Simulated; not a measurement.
# KYCo2O5, PBE: a self-consistent calculation at fixed positions

Program: an electronic-structure code (development build), plane waves with its own PAW datasets. The cell is a known structure type with other elements put in, then strained and with its atoms displaced. It was generated, and needn't be a real material.

## Input

Lengths are in Å, energies in eV and positions fractional. Keys for the starting density, mixing and convergence are left out.

```yaml
crystal:
  lattice:
    - [3.954836, -0.131957, 0.043716]
    - [-0.131957, 4.022752, 0.098221]
    - [0.084264, 0.189324, 7.473752]
  atoms:
    - { symbol: K, position: [0.048163, 0.962372, 0.998089] }
    - { symbol: "Y", position: [0.945811, 0.012722, 0.508827] }
    - { symbol: Co, position: [0.501888, 0.511683, 0.280417] }
    - { symbol: Co, position: [0.484473, 0.471589, 0.725605] }
    - { symbol: O, position: [0.42216, 0.485369, 0.030317] }
    - { symbol: O, position: [0.027282, 0.485554, 0.289421] }
    - { symbol: O, position: [0.511762, 0.928455, 0.320069] }
    - { symbol: O, position: [0.011427, 0.536745, 0.699005] }
    - { symbol: O, position: [0.476283, 0.981478, 0.721169] }
kpoints:
  mp_grid: { grid: [5, 5, 3], shift: [0.0, 0.5, 0.5] }
magnetization:
  spin_polarized: false
scf:
  occupations: { method: fermi_dirac, width: 0.027 }
  lower_state_search: "off"
hamiltonian:
  pseudopotentials: { kind: paw }
  xc: pbe
basis:
  ecutwfc: 420
```

## Result

- Free energy: -18475.8886 eV per cell, -2052.8765 eV per atom (its zero depends on the PAW datasets)
- Energy extrapolated to zero smearing: -18475.8660 eV per cell
- Valence electrons: 84
- k-points at the start of the run: 38
- Spin: not polarised

Electrons near each atom are the smooth valence density's integral over a sphere (radii in Å: K 1.40, Y 1.40, Co 1.39, O 0.95). The spheres may overlap, only waves up to 11 Å⁻¹ are summed, and the values aren't ionic charges.

| Atom | Electrons |
|---|---|
| K 1 | 7.92 |
| Y 2 | 8.84 |
| Co 3 | 17.43 |
| Co 4 | 16.70 |
| O 5 | 5.48 |
| O 6 | 5.60 |
| O 7 | 5.69 |
| O 8 | 5.60 |
| O 9 | 5.60 |

Long-wave Fourier components of the smooth valence density, as its integral over the cell times exp(-iG·r), in electrons:

| h k l | d, Å | Re | Im |
|---|---|---|---|
| 0 0 1 | 7.465 | -7.83 | -0.02 |
| 0 1 0 | 4.012 | -20.3 | 2.55 |
| 1 0 0 | 3.947 | -19.9 | -4.79 |
| 0 0 2 | 3.733 | -24.8 | -0.03 |
| 0 1 1 | 3.611 | 2.30 | 2.78 |
| 1 0 1 | 3.526 | 1.79 | -4.84 |
| 0 1 -1 | 3.462 | -3.82 | -2.06 |
| 1 0 -1 | 3.454 | -1.13 | -6.21 |
| 1 -1 0 | 2.913 | 20.5 | 3.50 |
| 0 1 2 | 2.805 | 26.8 | 1.69 |
| 1 0 2 | 2.746 | 26.0 | -1.56 |
| 1 -1 -1 | 2.731 | -1.68 | -2.47 |
| 1 1 0 | 2.724 | 19.6 | 4.35 |
| 1 -1 1 | 2.697 | 9.58 | -4.76 |

This state isn't known to be the ground state.
